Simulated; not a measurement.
# O3C2, PBE0: a self-consistent calculation at fixed positions

Program: an electronic-structure code (development build), plane waves with its own PAW datasets. The system is an isolated atom, molecule or cluster in a periodic box.

## Input

Lengths are in Å, energies in eV and positions fractional. Keys for the starting density, mixing and convergence are left out.

```yaml
crystal:
  lattice:
    - [11.687757, 0.0, 0.0]
    - [0.0, 8.86237, 0.0]
    - [0.0, 0.0, 10.983183]
  atoms:
    - { symbol: O, position: [0.492545944, 0.507381271, 0.494693002], spin: 0.4 }
    - { symbol: C, position: [0.41586611, 0.523385848, 0.574827459], spin: 0.4 }
    - { symbol: O, position: [0.335484819, 0.548937379, 0.638499877], spin: 0.4 }
    - { symbol: C, position: [0.588136721, 0.477031314, 0.422048547], spin: 0.4 }
    - { symbol: O, position: [0.664515181, 0.451062621, 0.361500123], spin: 0.4 }
kpoints:
  mp_grid: { grid: [1, 1, 1], shift: [0, 0, 0] }
magnetization:
  spin_polarized: true
scf:
  occupations: { method: gaussian, width: 0.0685 }
hamiltonian:
  pseudopotentials: { kind: paw }
  xc: pbe0
basis:
  ecutwfc: 420
```

## Result

- Free energy: -2192.9801 eV per cell, -438.5960 eV per atom (its zero depends on the PAW datasets)
- Valence electrons: 26
- k-points at the start of the run: 1
- Spin: collinear
- Total spin moment of the cell: about 0.0 μB

Electrons near each atom are the smooth valence density's integral over a sphere (radii in Å: O 0.95, C 1.06). The spheres may overlap, only waves up to 11 Å⁻¹ are summed, and the values aren't ionic charges. The spin moments are the program's own, from other spheres that don't overlap.

| Atom | Electrons | Spin moment, μB |
|---|---|---|
| O 1 | 6.12 | 0.04 |
| C 2 | 5.39 | -0.03 |
| O 3 | 5.91 | -0.02 |
| C 4 | 5.26 | 0.03 |
| O 5 | 6.01 | -0.01 |

Long-wave Fourier components of the smooth valence density, as its integral over the cell times exp(-iG·r), in electrons:

| h k l | d, Å | Re | Im |
|---|---|---|---|
| 1 0 0 | 11.688 | -18.3 | -0.17 |
| 0 0 1 | 10.983 | -20.0 | -0.28 |
| 0 1 0 | 8.862 | -24.1 | 0.28 |
| 1 0 1 | 8.004 | 24.2 | 0.43 |
| 1 0 -1 | 8.004 | 5.51 | -0.07 |
| 1 1 0 | 7.062 | 20.5 | -0.11 |
| 1 -1 0 | 7.062 | 13.5 | 0.45 |
| 0 1 1 | 6.897 | 15.5 | -0.02 |
| 0 1 -1 | 6.897 | 21.7 | -0.54 |
| 1 1 1 | 5.940 | -23.1 | -0.15 |
| 1 1 -1 | 5.940 | -9.32 | 0.32 |
| 1 -1 1 | 5.940 | -21.8 | -0.68 |
| 1 -1 -1 | 5.940 | -1.34 | -0.23 |
| 2 0 0 | 5.844 | 3.15 | 0.39 |

This state isn't known to be the ground state.
